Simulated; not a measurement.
# Fe2O2Br2, r2SCAN: a self-consistent calculation at fixed positions

Program: an electronic-structure code (development build), plane waves with its own PAW datasets. The cell is a known structure type with other elements put in, then strained and with its atoms displaced. It was generated, and needn't be a real material.

## Input

Lengths are in Å, energies in eV and positions fractional. Keys for the starting density, mixing and convergence are left out.

```yaml
crystal:
  lattice:
    - [3.765385, -0.010139, 0.001666]
    - [-0.021495, 7.935837, 0.066142]
    - [0.001466, 0.027455, 3.32392]
  atoms:
    - { symbol: Fe, position: [0.995955, 0.092438, 0.492334] }
    - { symbol: Fe, position: [0.493574, 0.902951, 0.002749] }
    - { symbol: O, position: [0.986477, 0.922262, 0.004778] }
    - { symbol: O, position: [0.522279, 0.086524, 0.498972] }
    - { symbol: Br, position: [0.010398, 0.301392, 0.009405] }
    - { symbol: Br, position: [0.491871, 0.687416, 0.509016] }
kpoints:
  mp_grid: { grid: [5, 3, 5], shift: [0.5, 0.5, 0.0] }
magnetization:
  spin_polarized: false
scf:
  occupations: { method: fermi_dirac }
  lower_state_search: "off"
hamiltonian:
  pseudopotentials: { kind: paw }
  xc: r2scan
basis:
  ecutwfc: 500
```

## Result

- Free energy: -15693.1979 eV per cell, -2615.5330 eV per atom (its zero depends on the PAW datasets)
- Energy extrapolated to zero smearing: -15693.0668 eV per cell
- Valence electrons: 58
- k-points at the start of the run: 38
- Spin: not polarised

Electrons near each atom are the smooth valence density's integral over a sphere (radii in Å: Fe 1.40, O 0.95, Br 1.40). The spheres may overlap, only waves up to 11 Å⁻¹ are summed, and the values aren't ionic charges.

| Atom | Electrons |
|---|---|
| Fe 1 | 16.35 |
| Fe 2 | 16.12 |
| O 3 | 5.70 |
| O 4 | 5.69 |
| Br 5 | 6.19 |
| Br 6 | 6.15 |

Long-wave Fourier components of the smooth valence density, as its integral over the cell times exp(-iG·r), in electrons:

| h k l | d, Å | Re | Im |
|---|---|---|---|
| 0 1 0 | 7.935 | 30.6 | -0.06 |
| 0 2 0 | 3.967 | 8.23 | -0.45 |
| 1 0 0 | 3.765 | 0.04 | 0.49 |
| 1 -1 0 | 3.409 | 0.03 | 16.2 |
| 1 1 0 | 3.395 | 1.14 | -14.3 |
| 0 0 1 | 3.324 | 0.03 | -0.97 |
| 0 1 1 | 3.084 | -0.33 | 10.9 |
| 0 1 -1 | 3.048 | 0.61 | 12.5 |
| 1 -2 0 | 2.739 | -0.11 | 10.6 |
| 1 2 0 | 2.724 | 1.67 | -9.31 |
| 0 3 0 | 2.645 | -0.62 | 0.20 |
| 0 2 1 | 2.569 | -0.43 | 28.2 |
| 0 2 -1 | 2.527 | -0.29 | 28.4 |
| 1 0 1 | 2.493 | -8.81 | -1.55 |

This state isn't known to be the ground state.
